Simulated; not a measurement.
# Tl5SbI2O2, r2SCAN: a self-consistent calculation at fixed positions

Program: an electronic-structure code (development build), plane waves with its own PAW datasets. The cell is a crystal's, with a point defect. It was generated, and needn't be a real material.

## Input

Lengths are in Å, energies in eV and positions fractional. Keys for the starting density, mixing and convergence are left out.

```yaml
crystal:
  lattice:
    - [3.505084, 6.151804, 0.08836]
    - [-3.483239, 6.139191, 0.106969]
    - [-0.016561, 0.100357, 6.300267]
  atoms:
    - { symbol: Tl, position: [0.162382, 0.176694, 0.204547] }
    - { symbol: Tl, position: [0.778692, 0.334882, 0.732131] }
    - { symbol: Tl, position: [0.706751, 0.17259, 0.224568] }
    - { symbol: Sb, position: [0.817854, 0.813351, 0.730694] }
    - { symbol: Tl, position: [0.186813, 0.680289, 0.264881] }
    - { symbol: Tl, position: [0.330789, 0.898129, 0.741694] }
    - { symbol: I, position: [0.624877, 0.717056, 0.256403] }
    - { symbol: I, position: [0.319669, 0.31505, 0.758848] }
    - { symbol: O, position: [0.99402, 0.952318, 0.991457] }
    - { symbol: O, position: [0.000338, 0.996037, 0.546409] }
kpoints:
  mp_grid: { grid: [3, 3, 3], shift: [0.5, 0.5, 0.5] }
magnetization:
  spin_polarized: false
scf:
  occupations: { method: gaussian, width: 0.2061 }
  lower_state_search: "off"
hamiltonian:
  pseudopotentials: { kind: paw }
  xc: r2scan
basis:
  ecutwfc: 500
```

## Result

- Free energy: -79983.4857 eV per cell, -7998.3486 eV per atom (its zero depends on the PAW datasets)
- Energy extrapolated to zero smearing: -79983.4360 eV per cell
- Valence electrons: 126
- k-points at the start of the run: 14
- Spin: not polarised

Electrons near each atom are the smooth valence density's integral over a sphere (radii in Å: Tl 1.40, Sb 1.40, I 1.40, O 0.95). The spheres may overlap, only waves up to 11 Å⁻¹ are summed, and the values aren't ionic charges.

| Atom | Electrons |
|---|---|
| Tl 1 | 11.20 |
| Tl 2 | 11.21 |
| Tl 3 | 11.25 |
| Sb 4 | 12.81 |
| Tl 5 | 11.23 |
| Tl 6 | 11.28 |
| I 7 | 15.10 |
| I 8 | 15.11 |
| O 9 | 5.53 |
| O 10 | 5.52 |

Long-wave Fourier components of the smooth valence density, as its integral over the cell times exp(-iG·r), in electrons:

| h k l | d, Å | Re | Im |
|---|---|---|---|
| 0 0 1 | 6.298 | 0.89 | 4.41 |
| 1 1 0 | 6.143 | 3.58 | -1.36 |
| 1 0 0 | 6.084 | 3.53 | 1.31 |
| 0 1 0 | 6.065 | 15.6 | 2.23 |
| 1 1 1 | 4.469 | -9.00 | -6.51 |
| 0 1 1 | 4.414 | 10.5 | -2.73 |
| 1 0 1 | 4.400 | 2.81 | -1.22 |
| 1 0 -1 | 4.352 | -2.01 | -4.07 |
| 1 1 -1 | 4.329 | 6.73 | 8.18 |
| 0 1 -1 | 4.325 | -7.10 | -6.89 |
| 2 1 0 | 3.539 | 13.9 | 13.9 |
| 1 2 0 | 3.528 | 11.2 | -8.64 |
| 1 -1 0 | 3.494 | 17.6 | 0.97 |
| 0 0 2 | 3.149 | -56.0 | -9.33 |

This state isn't known to be the ground state.
